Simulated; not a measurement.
# Eu, HSE06: a self-consistent calculation at fixed positions

Program: an electronic-structure code (development build), plane waves with its own PAW datasets. The system is an isolated atom, molecule or cluster in a periodic box.

## Input

Lengths are in Å, energies in eV and positions fractional. Keys for the starting density, mixing and convergence are left out.

```yaml
crystal:
  lattice:
    - [11.175627, 0.0, 0.0]
    - [0.0, 11.478003, 0.0]
    - [0.0, 0.0, 11.272679]
  atoms:
    - { symbol: Eu, position: [0.5, 0.5, 0.5], spin: 7.0 }
kpoints:
  mp_grid: { grid: [1, 1, 1], shift: [0, 0, 0] }
magnetization:
  spin_polarized: true
scf:
  occupations: { method: gaussian, width: 0.1419 }
hamiltonian:
  pseudopotentials: { kind: paw }
  xc: hse06
basis:
  ecutwfc: 420
```

## Result

- Free energy: -8767.0908 eV per cell, -8767.0908 eV per atom (its zero depends on the PAW datasets)
- Valence electrons: 17
- k-points at the start of the run: 1
- Spin: collinear
- Total spin moment of the cell: about 7.0 μB

Electrons near each atom are the smooth valence density's integral over a sphere (radii in Å: Eu 1.40). The spheres may overlap, only waves up to 11 Å⁻¹ are summed, and the values aren't ionic charges. The spin moments are the program's own, from other spheres that don't overlap.

| Atom | Electrons | Spin moment, μB |
|---|---|---|
| Eu 1 | 14.68 | 7.00 |

Long-wave Fourier components of the smooth valence density, as its integral over the cell times exp(-iG·r), in electrons:

| h k l | d, Å | Re | Im |
|---|---|---|---|
| 0 1 0 | 11.478 | -16.0 | 0.00 |
| 0 0 1 | 11.273 | -16.0 | 0.00 |
| 1 0 0 | 11.176 | -16.0 | 0.00 |
| 0 1 1 | 8.043 | 15.2 | 0.00 |
| 0 1 -1 | 8.043 | 15.2 | 0.00 |
| 1 1 0 | 8.007 | 15.2 | 0.00 |
| 1 -1 0 | 8.007 | 15.2 | 0.00 |
| 1 0 1 | 7.936 | 15.1 | 0.00 |
| 1 0 -1 | 7.936 | 15.1 | 0.00 |
| 1 1 1 | 6.528 | -14.4 | 0.00 |
| 1 1 -1 | 6.528 | -14.4 | 0.00 |
| 1 -1 1 | 6.528 | -14.4 | 0.00 |
| 1 -1 -1 | 6.528 | -14.4 | 0.00 |
| 0 2 0 | 5.739 | 13.9 | 0.00 |

This state isn't known to be the ground state.
